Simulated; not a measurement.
# ReBa2O6Ca, r2SCAN: a self-consistent calculation at fixed positions

Program: an electronic-structure code (development build), plane waves with its own PAW datasets. The cell matches entry 1529018 of the Crystallography Open Database, at 0.984 times its volume per atom.

## Input

Lengths are in Å, energies in eV and positions fractional. Keys for the starting density, mixing and convergence are left out.

```yaml
crystal:
  lattice:
    - [-2.93172137, 2.93172137, 4.16430631]
    - [2.93172137, -2.93172137, 4.16430631]
    - [2.93172137, 2.93172137, -4.16430631]
  atoms:
    - { symbol: Re, position: [0.0, 0.0, 0.0] }
    - { symbol: Ba, position: [0.75, 0.25, 0.5] }
    - { symbol: Ba, position: [0.25, 0.75, 0.5] }
    - { symbol: O, position: [0.257, 0.212, 0.469] }
    - { symbol: O, position: [0.212, 0.743, 0.955] }
    - { symbol: O, position: [0.743, 0.788, 0.531] }
    - { symbol: O, position: [0.788, 0.257, 0.045] }
    - { symbol: O, position: [0.231, 0.231, 0.0] }
    - { symbol: O, position: [0.769, 0.769, 0.0] }
    - { symbol: Ca, position: [0.5, 0.5, 0.0] }
kpoints:
  mp_grid: { grid: [4, 4, 4], shift: [0.0, 0.0, 0.0] }
magnetization:
  spin_polarized: false
scf:
  occupations: { method: methfessel_paxton, width: 0.0146 }
  lower_state_search: "off"
hamiltonian:
  pseudopotentials: { kind: paw }
  xc: r2scan
basis:
  ecutwfc: 500
```

## Result

- Free energy: -28054.8432 eV per cell, -2805.4843 eV per atom (its zero depends on the PAW datasets)
- Energy extrapolated to zero smearing: -28054.8431 eV per cell
- Valence electrons: 81
- k-points at the start of the run: 14
- Spin: not polarised

Electrons near each atom are the smooth valence density's integral over a sphere (radii in Å: Re 1.40, Ba 1.40, O 0.95, Ca 1.40). The spheres may overlap, only waves up to 11 Å⁻¹ are summed, and the values aren't ionic charges.

| Atom | Electrons |
|---|---|
| Re 1 | 14.45 |
| Ba 2 | 7.37 |
| Ba 3 | 7.37 |
| O 4 | 5.74 |
| O 5 | 5.74 |
| O 6 | 5.74 |
| O 7 | 5.74 |
| O 8 | 5.75 |
| O 9 | 5.75 |
| Ca 10 | 8.94 |

Long-wave Fourier components of the smooth valence density, as the integral over the cell of the density times exp(-iG·r), in electrons:

| h k l | d, Å | Re | Im |
|---|---|---|---|
| 0 1 -1 | 4.795 | 7.02 | 0.00 |
| 0 1 0 | 4.795 | 7.02 | 0.00 |
| 1 0 0 | 4.795 | 7.02 | 0.00 |
| 1 0 -1 | 4.795 | 7.02 | 0.00 |
| 1 1 -1 | 4.164 | 17.5 | 0.00 |
| 1 -1 0 | 4.146 | 16.9 | 0.00 |
| 0 0 1 | 4.146 | 16.9 | 0.00 |
| 0 2 -1 | 2.938 | 11.0 | 0.00 |
| 1 1 0 | 2.938 | 11.0 | 0.00 |
| 1 1 -2 | 2.938 | 11.0 | 0.00 |
| 2 0 -1 | 2.938 | 11.0 | 0.00 |
| 1 -1 1 | 2.932 | 12.0 | 0.00 |
| 1 -1 -1 | 2.932 | 12.0 | 0.00 |
| 1 2 -1 | 2.509 | 0.41 | 0.00 |

This state isn't known to be the ground state.
